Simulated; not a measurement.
# Rh3Ti, r2SCAN: a self-consistent calculation at fixed positions

Program: an electronic-structure code (development build), plane waves with its own PAW datasets. The cell is a known structure type with other elements put in, at an estimated volume. It was generated, and needn't be a real material.

## Input

Lengths are in Å, energies in eV and positions fractional. Keys for the starting density, mixing and convergence are left out.

```yaml
crystal:
  lattice:
    - [3.79066, 0.0, 0.0]
    - [0.0, 3.79066, 0.0]
    - [0.0, 0.0, 3.79066]
  atoms:
    - { symbol: Rh, position: [0.0, 0.5, 0.5] }
    - { symbol: Rh, position: [0.5, 0.0, 0.5] }
    - { symbol: Rh, position: [0.5, 0.5, 0.0] }
    - { symbol: Ti, position: [0.0, 0.0, 0.0] }
kpoints:
  mp_grid: { grid: [5, 5, 5], shift: [0.5, 0.5, 0.5] }
magnetization:
  spin_polarized: false
scf:
  occupations: { method: fermi_dirac }
  lower_state_search: "off"
hamiltonian:
  pseudopotentials: { kind: paw }
  xc: r2scan
basis:
  ecutwfc: 500
```

## Result

- Free energy: -21752.8973 eV per cell, -5438.2243 eV per atom (its zero depends on the PAW datasets)
- Energy extrapolated to zero smearing: -21752.8444 eV per cell
- Valence electrons: 63
- k-points at the start of the run: 10
- Spin: not polarised

Electrons near each atom are the smooth valence density's integral over a sphere (radii in Å: Rh 1.40, Ti 1.40). The spheres may overlap, only waves up to 11 Å⁻¹ are summed, and the values aren't ionic charges.

| Atom | Electrons |
|---|---|
| Rh 1 | 16.57 |
| Rh 2 | 16.57 |
| Rh 3 | 16.57 |
| Ti 4 | 11.19 |

Long-wave Fourier components of the smooth valence density, as its integral over the cell times exp(-iG·r), in electrons:

| h k l | d, Å | Re | Im |
|---|---|---|---|
| 0 0 1 | 3.791 | -4.05 | 0.00 |
| 0 1 0 | 3.791 | -4.05 | 0.00 |
| 1 0 0 | 3.791 | -4.05 | 0.00 |
| 0 1 1 | 2.680 | -3.09 | 0.00 |
| 0 1 -1 | 2.680 | -3.09 | 0.00 |
| 1 0 1 | 2.680 | -3.09 | 0.00 |
| 1 0 -1 | 2.680 | -3.09 | 0.00 |
| 1 1 0 | 2.680 | -3.09 | 0.00 |
| 1 -1 0 | 2.680 | -3.09 | 0.00 |
| 1 1 1 | 2.188 | 28.0 | 0.00 |
| 1 1 -1 | 2.188 | 28.0 | 0.00 |
| 1 -1 1 | 2.188 | 28.0 | 0.00 |
| 1 -1 -1 | 2.188 | 28.0 | 0.00 |
| 0 0 2 | 1.895 | 22.7 | 0.00 |

This state isn't known to be the ground state.
